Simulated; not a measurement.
# RhPb3N, a composed functional: a self-consistent calculation at fixed positions

Program: an electronic-structure code (development build), plane waves with its own PAW datasets. The cell is a known structure type with other elements put in, at an estimated volume. It was generated, and needn't be a real material.

## Input

Lengths are in Å, energies in eV and positions fractional. Keys for the starting density, mixing and convergence are left out.

```yaml
crystal:
  lattice:
    - [4.75404321, 0.0, 0.0]
    - [0.0, 4.75404321, 0.0]
    - [0.0, 0.0, 4.75404321]
  atoms:
    - { symbol: Rh, position: [0.0, 0.0, 0.0] }
    - { symbol: Pb, position: [0.0, 0.5, 0.5] }
    - { symbol: Pb, position: [0.5, 0.0, 0.5] }
    - { symbol: Pb, position: [0.5, 0.5, 0.0] }
    - { symbol: "N", position: [0.5, 0.5, 0.5] }
kpoints:
  mp_grid: { grid: [4, 4, 4], shift: [0.0, 0.0, 0.0] }
magnetization:
  spin_polarized: false
scf:
  occupations: { method: gaussian, width: 0.0369 }
  lower_state_search: "off"
hamiltonian:
  pseudopotentials: { kind: paw }
  xc:
    exchange: { pbe: { weight: 1.0, kappa: 0.538, mu: 0.197 } }
    correlation: lyp
basis:
  ecutwfc: 420
```

## Result

- Free energy: -42278.8970 eV per cell, -8455.7794 eV per atom (its zero depends on the PAW datasets)
- Energy extrapolated to zero smearing: -42278.8946 eV per cell
- Valence electrons: 64
- k-points at the start of the run: 10
- Spin: not polarised

Electrons near each atom are the smooth valence density's integral over a sphere (radii in Å: Rh 1.40, Pb 1.40, N 1.02). The spheres may overlap, only waves up to 11 Å⁻¹ are summed, and the values aren't ionic charges.

| Atom | Electrons |
|---|---|
| Rh 1 | 15.92 |
| Pb 2 | 12.04 |
| Pb 3 | 12.04 |
| Pb 4 | 12.04 |
| N 5 | 4.79 |

Long-wave Fourier components of the smooth valence density, as its integral over the cell times exp(-iG·r), in electrons:

| h k l | d, Å | Re | Im |
|---|---|---|---|
| 0 0 1 | 4.754 | -0.78 | 0.00 |
| 0 1 0 | 4.754 | -0.78 | 0.00 |
| 1 0 0 | 4.754 | -0.78 | 0.00 |
| 0 1 1 | 3.362 | 7.11 | 0.00 |
| 0 1 -1 | 3.362 | 7.11 | 0.00 |
| 1 0 1 | 3.362 | 7.11 | 0.00 |
| 1 0 -1 | 3.362 | 7.11 | 0.00 |
| 1 1 0 | 3.362 | 7.11 | 0.00 |
| 1 -1 0 | 3.362 | 7.11 | 0.00 |
| 1 1 1 | 2.745 | 27.0 | 0.00 |
| 1 1 -1 | 2.745 | 27.0 | 0.00 |
| 1 -1 1 | 2.745 | 27.0 | 0.00 |
| 1 -1 -1 | 2.745 | 27.0 | 0.00 |
| 0 0 2 | 2.377 | 28.1 | 0.00 |

This state isn't known to be the ground state.
